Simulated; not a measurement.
# BeSe, r2SCAN: a self-consistent calculation at fixed positions

Program: an electronic-structure code (development build), plane waves with its own PAW datasets. The cell is a known structure type with other elements put in, then strained and with its atoms displaced. It was generated, and needn't be a real material.

## Input

Lengths are in Å, energies in eV and positions fractional. Keys for the starting density, mixing and convergence are left out.

```yaml
crystal:
  lattice:
    - [0.00878, 2.522797, 2.508295]
    - [2.549392, -0.019928, 2.537002]
    - [2.531105, 2.533217, -0.001641]
  atoms:
    - { symbol: Be, position: [0.004778, 0.952028, 0.054655] }
    - { symbol: Se, position: [0.251468, 0.217239, 0.32934] }
kpoints:
  mp_grid: { grid: [6, 6, 6], shift: [0.5, 0.5, 0.0] }
magnetization:
  spin_polarized: false
scf:
  occupations: { method: fermi_dirac, width: 0.0251 }
  lower_state_search: "off"
hamiltonian:
  pseudopotentials: { kind: paw }
  xc: r2scan
basis:
  ecutwfc: 500
```

## Result

- Free energy: -5573.2585 eV per cell, -2786.6292 eV per atom (its zero depends on the PAW datasets)
- Energy extrapolated to zero smearing: -5573.2585 eV per cell
- Valence electrons: 18
- k-points at the start of the run: 108
- Spin: not polarised

Electrons near each atom are the smooth valence density's integral over a sphere (radii in Å: Be 1.31, Se 1.40). The spheres may overlap, only waves up to 11 Å⁻¹ are summed, and the values aren't ionic charges.

| Atom | Electrons |
|---|---|
| Be 1 | 2.27 |
| Se 2 | 15.37 |

Long-wave Fourier components of the smooth valence density, as the integral over the cell of the density times exp(-iG·r), in electrons:

| h k l | d, Å | Re | Im |
|---|---|---|---|
| 0 1 0 | 2.950 | 2.72 | -10.5 |
| 0 0 1 | 2.922 | -4.67 | -9.64 |
| 1 1 1 | 2.919 | 3.71 | 10.2 |
| 1 0 0 | 2.906 | 0.41 | -10.7 |
| 1 0 1 | 2.538 | -8.18 | 4.61 |
| 0 1 1 | 2.536 | -8.96 | 2.78 |
| 1 1 0 | 2.523 | -9.17 | -1.80 |
| 0 1 -1 | 1.800 | 5.25 | 4.46 |
| 1 2 1 | 1.798 | 6.90 | -0.66 |
| 1 -1 0 | 1.797 | 6.74 | -1.47 |
| 1 1 2 | 1.790 | 4.80 | -4.93 |
| 1 0 -1 | 1.779 | 6.01 | 3.20 |
| 2 1 1 | 1.779 | 6.53 | -2.09 |
| 1 -1 1 | 1.538 | -3.84 | -4.23 |

This state isn't known to be the ground state.
